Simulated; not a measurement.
# S4CrTi2, r2SCAN: a self-consistent calculation at fixed positions

Program: an electronic-structure code (development build), plane waves with its own PAW datasets. The cell is a known structure type with other elements put in, at an estimated volume. It was generated, and needn't be a real material.

## Input

Lengths are in Å, energies in eV and positions fractional. Keys for the starting density, mixing and convergence are left out.

```yaml
crystal:
  lattice:
    - [0.0, 3.284807, 0.0]
    - [3.750238, -1.642403, 5.18505]
    - [2.869389, 0.0, -5.18505]
  atoms:
    - { symbol: S, position: [0.6353, 0.2706, 0.9746] }
    - { symbol: S, position: [0.3647, 0.7294, 0.0254] }
    - { symbol: Cr, position: [0.0, 0.0, 0.0] }
    - { symbol: S, position: [0.899, 0.798, 0.554] }
    - { symbol: S, position: [0.101, 0.202, 0.446] }
    - { symbol: Ti, position: [0.2575, 0.515, 0.32] }
    - { symbol: Ti, position: [0.7425, 0.485, 0.68] }
kpoints:
  mp_grid: { grid: [6, 3, 4], shift: [0.5, 0.0, 0.5] }
magnetization:
  spin_polarized: false
scf:
  occupations: { method: cold, width: 0.0124 }
  lower_state_search: "off"
hamiltonian:
  pseudopotentials: { kind: paw }
  xc: r2scan
total_charge: 2
basis:
  ecutwfc: 500
```

## Result

- Free energy: -12044.0299 eV per cell, -1720.5757 eV per atom (its zero depends on the PAW datasets)
- Energy extrapolated to zero smearing: -12044.0299 eV per cell
- Valence electrons: 60
- k-points at the start of the run: 36
- Spin: not polarised

Electrons near each atom are the smooth valence density's integral over a sphere (radii in Å: S 1.32, Cr 1.40, Ti 1.40). The spheres may overlap, only waves up to 11 Å⁻¹ are summed, and the values aren't ionic charges.

| Atom | Electrons |
|---|---|
| S 1 | 5.27 |
| S 2 | 5.27 |
| Cr 3 | 13.20 |
| S 4 | 5.33 |
| S 5 | 5.33 |
| Ti 6 | 10.86 |
| Ti 7 | 10.86 |

Long-wave Fourier components of the smooth valence density, as its integral over the cell times exp(-iG·r), in electrons:

| h k l | d, Å | Re | Im |
|---|---|---|---|
| 0 1 0 | 5.792 | -6.29 | 0.00 |
| 0 0 1 | 5.364 | 3.93 | 0.00 |
| 0 1 -1 | 5.185 | 16.3 | 0.00 |
| 0 1 1 | 3.298 | 14.3 | 0.00 |
| 0 2 -1 | 3.174 | 6.08 | 0.00 |
| 1 0 0 | 3.160 | 9.64 | 0.00 |
| 1 -1 0 | 3.160 | 9.64 | 0.00 |
| 0 1 -2 | 2.960 | 15.1 | 0.00 |
| 0 2 0 | 2.896 | 13.8 | 0.00 |
| 1 0 -1 | 2.872 | 16.6 | 0.00 |
| 1 -1 1 | 2.872 | 16.6 | 0.00 |
| 0 0 2 | 2.682 | 7.37 | 0.00 |
| 1 0 1 | 2.594 | -9.38 | 0.00 |
| 1 -1 -1 | 2.594 | -9.39 | 0.00 |

This state isn't known to be the ground state.
